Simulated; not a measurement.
# V8H3, PBE: a self-consistent calculation at fixed positions

Program: an electronic-structure code (development build), plane waves with its own PAW datasets. The cell is a crystal's, with a point defect. It was generated, and needn't be a real material.

## Input

Lengths are in Å, energies in eV and positions fractional. Keys for the starting density, mixing and convergence are left out.

```yaml
crystal:
  lattice:
    - [4.533239, 2.837634, 0.237293]
    - [4.518962, -2.816408, 0.076047]
    - [0.277857, -0.11829, -4.597871]
  atoms:
    - { symbol: V, position: [0.999072, 0.002346, 0.996453] }
    - { symbol: V, position: [0.999597, 0.502661, 0.991469] }
    - { symbol: V, position: [0.502377, 0.002022, 0.999497] }
    - { symbol: V, position: [0.496797, 0.50988, 0.99875] }
    - { symbol: V, position: [0.250212, 0.247222, 0.5025] }
    - { symbol: V, position: [0.244271, 0.744431, 0.498753] }
    - { symbol: V, position: [0.752195, 0.250143, 0.503431] }
    - { symbol: V, position: [0.752123, 0.751129, 0.489298] }
    - { symbol: H, position: [0.375934, 0.373545, 0.758338] }
    - { symbol: H, position: [0.371921, 0.877807, 0.755257] }
    - { symbol: H, position: [0.881366, 0.366537, 0.749837] }
kpoints:
  mp_grid: { grid: [4, 4, 4], shift: [0.0, 0.5, 0.5] }
magnetization:
  spin_polarized: false
scf:
  occupations: { method: fermi_dirac }
  lower_state_search: "off"
hamiltonian:
  pseudopotentials: { kind: paw }
  xc: pbe
basis:
  ecutwfc: 420
```

## Result

- Free energy: -23346.9081 eV per cell, -2122.4462 eV per atom (its zero depends on the PAW datasets)
- Energy extrapolated to zero smearing: -23346.7527 eV per cell
- Valence electrons: 107
- k-points at the start of the run: 32
- Spin: not polarised

Electrons near each atom are the smooth valence density's integral over a sphere (radii in Å: V 1.40, H 0.66). The spheres may overlap, only waves up to 11 Å⁻¹ are summed, and the values aren't ionic charges.

| Atom | Electrons |
|---|---|
| V 1 | 12.35 |
| V 2 | 12.51 |
| V 3 | 12.54 |
| V 4 | 12.54 |
| V 5 | 12.52 |
| V 6 | 12.49 |
| V 7 | 12.52 |
| V 8 | 12.33 |
| H 9 | 0.80 |
| H 10 | 0.79 |
| H 11 | 0.82 |

Long-wave Fourier components of the smooth valence density, as its integral over the cell times exp(-iG·r), in electrons:

| h k l | d, Å | Re | Im |
|---|---|---|---|
| 1 0 0 | 4.808 | 0.13 | -0.56 |
| 0 1 0 | 4.777 | -0.63 | -0.07 |
| 0 0 1 | 4.599 | 0.09 | 2.87 |
| 1 1 0 | 4.527 | -0.02 | -0.23 |
| 0 1 1 | 3.416 | 1.66 | -0.27 |
| 1 0 -1 | 3.378 | -1.64 | -0.11 |
| 1 0 1 | 3.271 | 0.34 | 0.15 |
| 1 1 1 | 3.269 | 0.66 | -0.26 |
| 0 1 -1 | 3.219 | -1.39 | 1.24 |
| 1 1 -1 | 3.185 | -0.70 | -0.95 |
| 1 -1 0 | 2.824 | -0.67 | 0.61 |
| 2 1 0 | 2.670 | 1.07 | -0.49 |
| 1 2 0 | 2.654 | -0.99 | 0.21 |
| 1 -1 -1 | 2.467 | 0.04 | 1.91 |

This state isn't known to be the ground state.
